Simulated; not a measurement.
# I6HfRb2, r2SCAN: a self-consistent calculation at fixed positions

Program: an electronic-structure code (development build), plane waves with its own PAW datasets. The cell is a known structure type with other elements put in, at an estimated volume. It was generated, and needn't be a real material.

## Input

Lengths are in Å, energies in eV and positions fractional. Keys for the starting density, mixing and convergence are left out.

```yaml
crystal:
  lattice:
    - [0.0, 5.806629, 5.806629]
    - [5.806629, 0.0, 5.806629]
    - [5.806629, 5.806629, 0.0]
  atoms:
    - { symbol: I, position: [0.7563, 0.2437, 0.2437] }
    - { symbol: I, position: [0.2437, 0.7563, 0.2437] }
    - { symbol: I, position: [0.2437, 0.7563, 0.7563] }
    - { symbol: I, position: [0.7563, 0.2437, 0.7563] }
    - { symbol: I, position: [0.2437, 0.2437, 0.7563] }
    - { symbol: I, position: [0.7563, 0.7563, 0.2437] }
    - { symbol: Hf, position: [0.0, 0.0, 0.0] }
    - { symbol: Rb, position: [0.25, 0.25, 0.25] }
    - { symbol: Rb, position: [0.75, 0.75, 0.75] }
kpoints:
  mp_grid: { grid: [3, 3, 3], shift: [0.0, 0.0, 0.0] }
magnetization:
  spin_polarized: false
scf:
  occupations: { method: fermi_dirac }
  lower_state_search: "off"
hamiltonian:
  pseudopotentials: { kind: paw }
  xc: r2scan
basis:
  ecutwfc: 500
```

## Result

- Free energy: -67469.7519 eV per cell, -7496.6391 eV per atom (its zero depends on the PAW datasets)
- Energy extrapolated to zero smearing: -67469.7519 eV per cell
- Valence electrons: 146
- k-points at the start of the run: 4
- Spin: not polarised

Electrons near each atom are the smooth valence density's integral over a sphere (radii in Å: I 1.40, Hf 1.40, Rb 1.40). The spheres may overlap, only waves up to 11 Å⁻¹ are summed, and the values aren't ionic charges.

| Atom | Electrons |
|---|---|
| I 1 | 15.16 |
| I 2 | 15.16 |
| I 3 | 15.16 |
| I 4 | 15.16 |
| I 5 | 15.16 |
| I 6 | 15.16 |
| Hf 7 | 23.77 |
| Rb 8 | 7.44 |
| Rb 9 | 7.44 |

Long-wave Fourier components of the smooth valence density, as its integral over the cell times exp(-iG·r), in electrons:

| h k l | d, Å | Re | Im |
|---|---|---|---|
| 0 0 1 | 6.705 | 27.0 | 0.00 |
| 0 1 0 | 6.705 | 27.0 | 0.00 |
| 1 0 0 | 6.705 | 27.0 | 0.00 |
| 1 1 1 | 6.705 | 27.0 | 0.00 |
| 0 1 1 | 5.807 | 38.1 | 0.00 |
| 1 0 1 | 5.807 | 38.1 | 0.00 |
| 1 1 0 | 5.807 | 38.1 | 0.00 |
| 1 2 1 | 4.106 | 6.39 | 0.00 |
| 2 1 1 | 4.106 | 6.39 | 0.00 |
| 0 1 -1 | 4.106 | 6.39 | 0.00 |
| 1 0 -1 | 4.106 | 6.39 | 0.00 |
| 1 1 2 | 4.106 | 6.39 | 0.00 |
| 1 -1 0 | 4.106 | 6.39 | 0.00 |
| 0 1 2 | 3.502 | 17.9 | 0.00 |

This state isn't known to be the ground state.
